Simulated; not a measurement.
# HgC4F6Ru2SrPd2, a composed functional: a self-consistent calculation at fixed positions

Program: an electronic-structure code (development build), plane waves with its own PAW datasets. The cell is a stack of two films. It was generated, and needn't be a real material.

## Input

Lengths are in Å, energies in eV and positions fractional. Keys for the starting density, mixing and convergence are left out.

```yaml
crystal:
  lattice:
    - [4.640446, 0.004463, -0.001267]
    - [2.142932, 5.723017, -0.004487]
    - [-0.002628, -0.006571, 9.636459]
  atoms:
    - { symbol: Hg, position: [0.317896, 0.867276, 0.126757] }
    - { symbol: C, position: [0.182719, 0.622339, 0.21432] }
    - { symbol: C, position: [0.425196, 0.112529, 0.054523] }
    - { symbol: F, position: [0.922483, 0.613233, 0.142956] }
    - { symbol: F, position: [0.665949, 0.14453, 0.138764] }
    - { symbol: C, position: [0.265293, 0.517713, 0.329454] }
    - { symbol: C, position: [0.867345, 0.872314, 0.557983] }
    - { symbol: F, position: [0.20196, 0.313982, 0.381316] }
    - { symbol: F, position: [0.936671, 0.067278, 0.504208] }
    - { symbol: F, position: [0.549485, 0.468735, 0.425661] }
    - { symbol: F, position: [0.608604, 0.889116, 0.473793] }
    - { symbol: Ru, position: [0.710592, 0.438627, 0.87489], spin: 2.0 }
    - { symbol: Ru, position: [0.889815, 0.0435, 0.975481], spin: 2.0 }
    - { symbol: Sr, position: [0.344435, 0.09666, 0.747157] }
    - { symbol: Pd, position: [0.68666, 0.49136, 0.63736], spin: 1.0 }
    - { symbol: Pd, position: [0.101177, 0.685931, 0.828584], spin: 1.0 }
kpoints:
  mp_grid: { grid: [4, 3, 2], shift: [0.5, 0.5, 0.5] }
magnetization:
  spin_polarized: true
scf:
  occupations: { method: cold, width: 0.0888 }
hamiltonian:
  pseudopotentials: { kind: paw }
  xc:
    exchange: { pbe: { weight: 1.0, kappa: 1.269, mu: 0.1254 } }
    correlation: lyp
basis:
  ecutwfc: 420
```

## Result

- Free energy: -48316.0381 eV per cell, -3019.7524 eV per atom (its zero depends on the PAW datasets)
- Energy extrapolated to zero smearing: -48316.0357 eV per cell
- Valence electrons: 156
- k-points at the start of the run: 12
- Spin: collinear
- Total spin moment of the cell: about 1.4 μB

Electrons near each atom are the smooth valence density's integral over a sphere (radii in Å: Hg 1.40, C 1.06, F 0.96, Ru 1.40, Sr 1.40, Pd 1.40). The spheres may overlap, only waves up to 11 Å⁻¹ are summed, and the values aren't ionic charges. The spin moments are the program's own, from other spheres that don't overlap.

| Atom | Electrons | Spin moment, μB |
|---|---|---|
| Hg 1 | 19.26 | 0.01 |
| C 2 | 4.78 | 0.00 |
| C 3 | 4.10 | 0.01 |
| F 4 | 6.76 | 0.00 |
| F 5 | 6.86 | 0.00 |
| C 6 | 4.52 | 0.00 |
| C 7 | 4.09 | -0.19 |
| F 8 | 6.71 | 0.00 |
| F 9 | 6.74 | -0.03 |
| F 10 | 6.69 | 0.01 |
| F 11 | 6.75 | -0.04 |
| Ru 12 | 15.03 | 1.09 |
| Ru 13 | 15.61 | 0.09 |
| Sr 14 | 8.03 | -0.02 |
| Pd 15 | 17.27 | 0.30 |
| Pd 16 | 17.18 | 0.12 |

Long-wave Fourier components of the smooth valence density, as its integral over the cell times exp(-iG·r), in electrons:

| h k l | d, Å | Re | Im |
|---|---|---|---|
| 0 0 1 | 9.636 | 18.8 | 10.7 |
| 0 1 0 | 5.721 | -3.41 | 9.49 |
| 0 1 -1 | 4.922 | 14.4 | 24.3 |
| 0 1 1 | 4.916 | 17.7 | -7.58 |
| 0 0 2 | 4.818 | 8.49 | -3.88 |
| 1 0 0 | 4.344 | 1.98 | 10.4 |
| 1 1 0 | 4.254 | 23.0 | -4.52 |
| 1 0 -1 | 3.960 | 30.8 | -14.3 |
| 1 0 1 | 3.960 | -7.17 | 0.11 |
| 1 1 -1 | 3.893 | 6.14 | -3.82 |
| 1 1 1 | 3.890 | 16.7 | 14.1 |
| 0 1 -2 | 3.688 | 13.2 | 8.28 |
| 0 1 2 | 3.683 | 32.7 | -25.0 |
| 1 0 -2 | 3.227 | -2.77 | 9.07 |

This state isn't known to be the ground state.
